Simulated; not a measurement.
# Eu2I4, PBE with spin-orbit coupling: a self-consistent calculation at fixed positions

Program: an electronic-structure code (development build), plane waves with its own PAW datasets. The cell is a known structure type with other elements put in, at an estimated volume. It was generated, and needn't be a real material.

## Input

Lengths are in Å, energies in eV and positions fractional. Keys for the starting density, mixing and convergence are left out.

```yaml
crystal:
  lattice:
    - [0.0, 7.870044, 0.0]
    - [-2.271888, 3.935022, 7.05908]
    - [2.271888, 3.935022, 7.05908]
  atoms:
    - { symbol: Eu, position: [0.0, 0.0, 0.0], spin: 7, spin_axis: [0.27062, 0.46873, 0.84086] }
    - { symbol: Eu, position: [0.5, 0.5, 0.5], spin: 7, spin_axis: [0.27062, 0.46873, 0.84086] }
    - { symbol: I, position: [0.208335, 0.125005, 0.124995] }
    - { symbol: I, position: [0.708335, 0.625005, 0.624995] }
    - { symbol: I, position: [0.291665, 0.374995, 0.375005] }
    - { symbol: I, position: [0.791665, 0.874995, 0.875005] }
kpoints:
  mp_grid: { grid: [3, 4, 4], shift: [0.5, 0.5, 0.5] }
magnetization:
  noncollinear: true
  spin_orbit: true
scf:
  occupations: { method: fermi_dirac }
hamiltonian:
  pseudopotentials: { kind: paw_fr }
  xc: pbe
basis:
  ecutwfc: 420
```

## Result

- Free energy: -47624.8794 eV per cell, -7937.4799 eV per atom (its zero depends on the PAW datasets)
- Energy extrapolated to zero smearing: -47624.8542 eV per cell
- Valence electrons: 102
- k-points at the start of the run: 24
- Spin: spinor wavefunctions
- Total spin moment of the cell: about (0.1, 0.2, 13.9) μB

Electrons near each atom are the smooth valence density's integral over a sphere (radii in Å: Eu 1.40, I 1.40). The spheres may overlap, only waves up to 11 Å⁻¹ are summed, and the values aren't ionic charges. The spin moments are the program's own, under a smooth weight round each atom that overlaps its neighbours', so an atom can show some of a neighbour's spin and they needn't add up to the total.

| Atom | Electrons | Spin moment (x, y, z), μB |
|---|---|---|
| Eu 1 | 14.82 | 0.07, 0.09, 6.45 |
| Eu 2 | 14.82 | 0.07, 0.09, 6.45 |
| I 3 | 15.17 | 0.00, 0.00, -0.01 |
| I 4 | 15.17 | 0.00, 0.00, -0.01 |
| I 5 | 15.17 | 0.00, 0.00, -0.01 |
| I 6 | 15.17 | 0.00, 0.00, -0.01 |

Long-wave Fourier components of the smooth valence density, as the integral over the cell of the density times exp(-iG·r), in electrons:

| h k l | d, Å | Re | Im |
|---|---|---|---|
| 0 1 1 | 7.059 | 29.8 | 0.00 |
| 1 0 1 | 3.935 | -1.03 | 0.00 |
| 1 1 0 | 3.935 | -1.03 | 0.00 |
| 2 1 1 | 3.935 | -1.03 | 0.00 |
| 0 2 2 | 3.530 | -23.8 | 0.00 |
| 1 2 1 | 3.437 | -17.5 | 0.00 |
| 1 0 -1 | 3.437 | 60.8 | 0.00 |
| 1 -1 0 | 3.437 | 60.8 | 0.00 |
| 1 1 2 | 3.437 | -17.5 | 0.00 |
| 2 0 0 | 3.437 | -17.5 | 0.00 |
| 2 2 2 | 3.437 | 60.8 | 0.00 |
| 1 3 2 | 2.627 | 35.0 | 0.00 |
| 1 -2 -1 | 2.627 | 35.4 | 0.00 |
| 1 2 3 | 2.627 | 35.0 | 0.00 |

This state isn't known to be the ground state.
